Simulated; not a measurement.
# Os2H6, r2SCAN0: a self-consistent calculation at fixed positions

Program: an electronic-structure code (development build), plane waves with its own PAW datasets. The cell is a known structure type with other elements put in, at an estimated volume. It was generated, and needn't be a real material.

## Input

Lengths are in Å, energies in eV and positions fractional. Keys for the starting density, mixing and convergence are left out.

```yaml
crystal:
  lattice:
    - [4.106079, 0.0, 0.0]
    - [0.0, 4.106079, 0.0]
    - [0.0, 0.0, 4.106079]
  atoms:
    - { symbol: Os, position: [0.0, 0.0, 0.0] }
    - { symbol: Os, position: [0.5, 0.5, 0.5] }
    - { symbol: H, position: [0.25, 0.0, 0.5] }
    - { symbol: H, position: [0.5, 0.75, 0.0] }
    - { symbol: H, position: [0.75, 0.0, 0.5] }
    - { symbol: H, position: [0.5, 0.25, 0.0] }
    - { symbol: H, position: [0.0, 0.5, 0.75] }
    - { symbol: H, position: [0.0, 0.5, 0.25] }
kpoints:
  mp_grid: { grid: [3, 3, 3], shift: [0, 0, 0] }
magnetization:
  spin_polarized: false
scf:
  occupations: { method: fermi_dirac }
hamiltonian:
  pseudopotentials: { kind: paw }
  xc: r2scan0
basis:
  ecutwfc: 500
```

## Result

The hybrid ran on the mesh above. Its free energy and density were then corrected to a 5×5×5 mesh, by adding the change that an r2SCAN run showed between the two meshes.

- Free energy: -22870.9661 eV per cell, -2858.8708 eV per atom (its zero depends on the PAW datasets)
- Valence electrons: 38
- k-points at the start of the run: 4
- Spin: not polarised

Electrons near each atom are the smooth valence density's integral over a sphere (radii in Å: Os 1.40, H 0.66). The spheres may overlap, only waves up to 11 Å⁻¹ are summed, and the values aren't ionic charges.

| Atom | Electrons |
|---|---|
| Os 1 | 14.29 |
| Os 2 | 14.29 |
| H 3 | 0.50 |
| H 4 | 0.50 |
| H 5 | 0.50 |
| H 6 | 0.50 |
| H 7 | 0.50 |
| H 8 | 0.50 |

Long-wave Fourier components of the smooth valence density, as its integral over the cell times exp(-iG·r), in electrons:

| h k l | d, Å | Re | Im |
|---|---|---|---|
| 0 1 1 | 2.903 | 16.2 | 0.00 |
| 0 1 -1 | 2.903 | 16.2 | 0.00 |
| 1 0 1 | 2.903 | 16.2 | 0.00 |
| 1 0 -1 | 2.903 | 16.2 | 0.00 |
| 1 1 0 | 2.903 | 16.2 | 0.00 |
| 1 -1 0 | 2.903 | 16.2 | 0.00 |
| 0 0 2 | 2.053 | 11.5 | 0.00 |
| 0 2 0 | 2.053 | 11.5 | 0.00 |
| 2 0 0 | 2.053 | 11.5 | 0.00 |
| 0 1 2 | 1.836 | 1.14 | 0.00 |
| 0 1 -2 | 1.836 | 1.14 | 0.00 |
| 0 2 1 | 1.836 | -1.14 | 0.00 |
| 0 2 -1 | 1.836 | -1.14 | 0.00 |
| 1 0 2 | 1.836 | -1.14 | 0.00 |

This state isn't known to be the ground state.
